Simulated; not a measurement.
# Cu4Ni4Sb8, PBEsol: a self-consistent calculation at fixed positions

Program: an electronic-structure code (development build), plane waves with its own PAW datasets. The cell is a slab in vacuum. It was generated, and needn't be a real material.

## Input

Lengths are in Å, energies in eV and positions fractional. Keys for the starting density, mixing and convergence are left out.

```yaml
crystal:
  lattice:
    - [4.111736, 0.0, 0.0]
    - [-0.079083, -5.163855, 0.0]
    - [0.0, 0.0, 30.1210572]
  atoms:
    - { symbol: Cu, position: [0.945249, 0.991337, 0.28393127] }
    - { symbol: Cu, position: [0.385284, 0.025656, 0.39916268] }
    - { symbol: Cu, position: [0.878148, 0.053059, 0.52162189] }
    - { symbol: Cu, position: [0.304568, 0.124591, 0.64021277] }
    - { symbol: Ni, position: [0.902424, 0.550896, 0.28219461] }
    - { symbol: Ni, position: [0.305022, 0.533892, 0.40138679] }
    - { symbol: Ni, position: [0.900293, 0.474713, 0.52531601] }
    - { symbol: Ni, position: [0.337848, 0.576706, 0.64316501] }
    - { symbol: Sb, position: [0.882353, 0.272434, 0.35089612] }
    - { symbol: Sb, position: [0.311989, 0.294049, 0.48751371] }
    - { symbol: Sb, position: [0.85393, 0.316368, 0.6054758] }
    - { symbol: Sb, position: [0.355436, 0.292954, 0.71780539] }
    - { symbol: Sb, position: [0.459509, 0.765857, 0.32576998] }
    - { symbol: Sb, position: [0.824798, 0.737308, 0.4409502] }
    - { symbol: Sb, position: [0.372736, 0.779031, 0.56315574] }
    - { symbol: Sb, position: [0.833051, 0.808663, 0.65780169] }
kpoints:
  mp_grid: { grid: [5, 4, 1], shift: [0.0, 0.5, 0.0] }
magnetization:
  spin_polarized: false
scf:
  occupations: { method: fermi_dirac }
  lower_state_search: "off"
hamiltonian:
  pseudopotentials: { kind: paw }
  xc: pbesol
efield:
  axis: 3
  dipole_correction: true
basis:
  ecutwfc: 420
```

## Result

- Free energy: -100834.9917 eV per cell, -6302.1870 eV per atom (its zero depends on the PAW datasets)
- Energy extrapolated to zero smearing: -100834.8471 eV per cell
- Valence electrons: 268
- k-points at the start of the run: 10
- Spin: not polarised

Electrons near each atom are the smooth valence density's integral over a sphere (radii in Å: Cu 1.40, Ni 1.38, Sb 1.40). The spheres may overlap, only waves up to 11 Å⁻¹ are summed, and the values aren't ionic charges.

| Atom | Electrons |
|---|---|
| Cu 1 | 18.54 |
| Cu 2 | 18.54 |
| Cu 3 | 18.80 |
| Cu 4 | 18.99 |
| Ni 5 | 17.51 |
| Ni 6 | 17.67 |
| Ni 7 | 18.00 |
| Ni 8 | 18.03 |
| Sb 9 | 13.14 |
| Sb 10 | 13.21 |
| Sb 11 | 13.27 |
| Sb 12 | 12.96 |
| Sb 13 | 13.18 |
| Sb 14 | 13.09 |
| Sb 15 | 13.06 |
| Sb 16 | 13.22 |

Long-wave Fourier components of the smooth valence density, as the integral over the cell of the density times exp(-iG·r), in electrons:

| h k l | d, Å | Re | Im |
|---|---|---|---|
| 0 0 1 | 30.121 | -178 | -13.5 |
| 0 0 2 | 15.060 | 12.2 | -2.55 |
| 0 0 3 | 10.040 | 61.4 | 24.8 |
| 0 0 4 | 7.530 | -21.0 | -13.4 |
| 0 0 5 | 6.024 | -24.8 | -18.9 |
| 0 1 0 | 5.164 | -5.55 | -5.15 |
| 0 1 1 | 5.090 | 24.0 | -0.30 |
| 0 1 -1 | 5.090 | -15.2 | 10.7 |
| 0 0 6 | 5.020 | 17.8 | 17.8 |
| 0 1 2 | 4.885 | -13.8 | -3.11 |
| 0 1 -2 | 4.885 | 8.23 | -10.2 |
| 0 1 3 | 4.592 | -5.55 | 11.3 |
| 0 1 -3 | 4.592 | 9.99 | 6.83 |
| 0 0 7 | 4.303 | -5.62 | 31.9 |

This state isn't known to be the ground state. Spin polarisation was switched off, and a magnetic state may lie much lower.
